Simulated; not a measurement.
# B2O6Ba2Na2, a composed functional: a self-consistent calculation at fixed positions

Program: an electronic-structure code (development build), plane waves with its own PAW datasets. The cell is strained, with displaced atoms. It was generated, and needn't be a real material.

## Input

Lengths are in Å, energies in eV and positions fractional. Keys for the starting density, mixing and convergence are left out.

```yaml
crystal:
  lattice:
    - [4.669334, 2.716538, 0.00304]
    - [4.664849, -2.708825, 0.003232]
    - [0.933567, 0.000985, -5.948773]
  atoms:
    - { symbol: B, position: [0.814047, 0.828437, 0.752222] }
    - { symbol: B, position: [0.167322, 0.174594, 0.227799] }
    - { symbol: O, position: [0.705251, 0.704892, 0.68232] }
    - { symbol: O, position: [0.297344, 0.29845, 0.33024] }
    - { symbol: Ba, position: [0.17106, 0.149249, 0.755626] }
    - { symbol: Ba, position: [0.833072, 0.83732, 0.239329] }
    - { symbol: O, position: [0.676621, 0.105607, 0.79206] }
    - { symbol: O, position: [0.888621, 0.319216, 0.216477] }
    - { symbol: O, position: [0.304518, 0.907948, 0.197175] }
    - { symbol: O, position: [0.108387, 0.688825, 0.793984] }
    - { symbol: Na, position: [0.501527, 0.501446, 0.007458] }
    - { symbol: Na, position: [0.503545, 0.49247, 0.502322] }
kpoints:
  mp_grid: { grid: [4, 4, 3], shift: [0.5, 0.0, 0.5] }
magnetization:
  spin_polarized: false
scf:
  occupations: { method: fermi_dirac }
  lower_state_search: "off"
hamiltonian:
  pseudopotentials: { kind: paw }
  xc: { exchange: r2scan, correlation: pbe }
basis:
  ecutwfc: 500
```

## Result

- Free energy: -18646.1128 eV per cell, -1553.8427 eV per atom (its zero depends on the PAW datasets)
- Energy extrapolated to zero smearing: -18646.1128 eV per cell
- Valence electrons: 80
- k-points at the start of the run: 24
- Spin: not polarised

Electrons near each atom are the smooth valence density's integral over a sphere (radii in Å: B 1.15, O 0.95, Ba 1.40, Na 1.40). The spheres may overlap, only waves up to 11 Å⁻¹ are summed, and the values aren't ionic charges.

| Atom | Electrons |
|---|---|
| B 1 | 6.22 |
| B 2 | 6.05 |
| O 3 | 6.08 |
| O 4 | 5.89 |
| Ba 5 | 7.44 |
| Ba 6 | 7.43 |
| O 7 | 5.96 |
| O 8 | 5.99 |
| O 9 | 6.02 |
| O 10 | 5.89 |
| Na 11 | 8.48 |
| Na 12 | 8.43 |

Long-wave Fourier components of the smooth valence density, as its integral over the cell times exp(-iG·r), in electrons:

| h k l | d, Å | Re | Im |
|---|---|---|---|
| 0 0 1 | 5.949 | 2.11 | 0.03 |
| 1 0 0 | 4.679 | -6.68 | 0.07 |
| 0 1 0 | 4.673 | -5.46 | -0.30 |
| 1 1 0 | 4.611 | 3.88 | 0.01 |
| 1 1 1 | 3.952 | -2.91 | -1.01 |
| 1 0 1 | 3.827 | -3.21 | -0.94 |
| 0 1 1 | 3.823 | -3.61 | 1.93 |
| 1 0 -1 | 3.546 | 8.39 | 0.20 |
| 0 1 -1 | 3.543 | 10.3 | 0.40 |
| 1 1 -1 | 3.399 | 13.1 | -0.24 |
| 0 0 2 | 2.975 | -17.1 | -0.89 |
| 1 -1 0 | 2.713 | 13.8 | -1.62 |
| 1 1 2 | 2.696 | 4.92 | -0.49 |
| 2 1 0 | 2.676 | -14.7 | -1.05 |

This state isn't known to be the ground state.
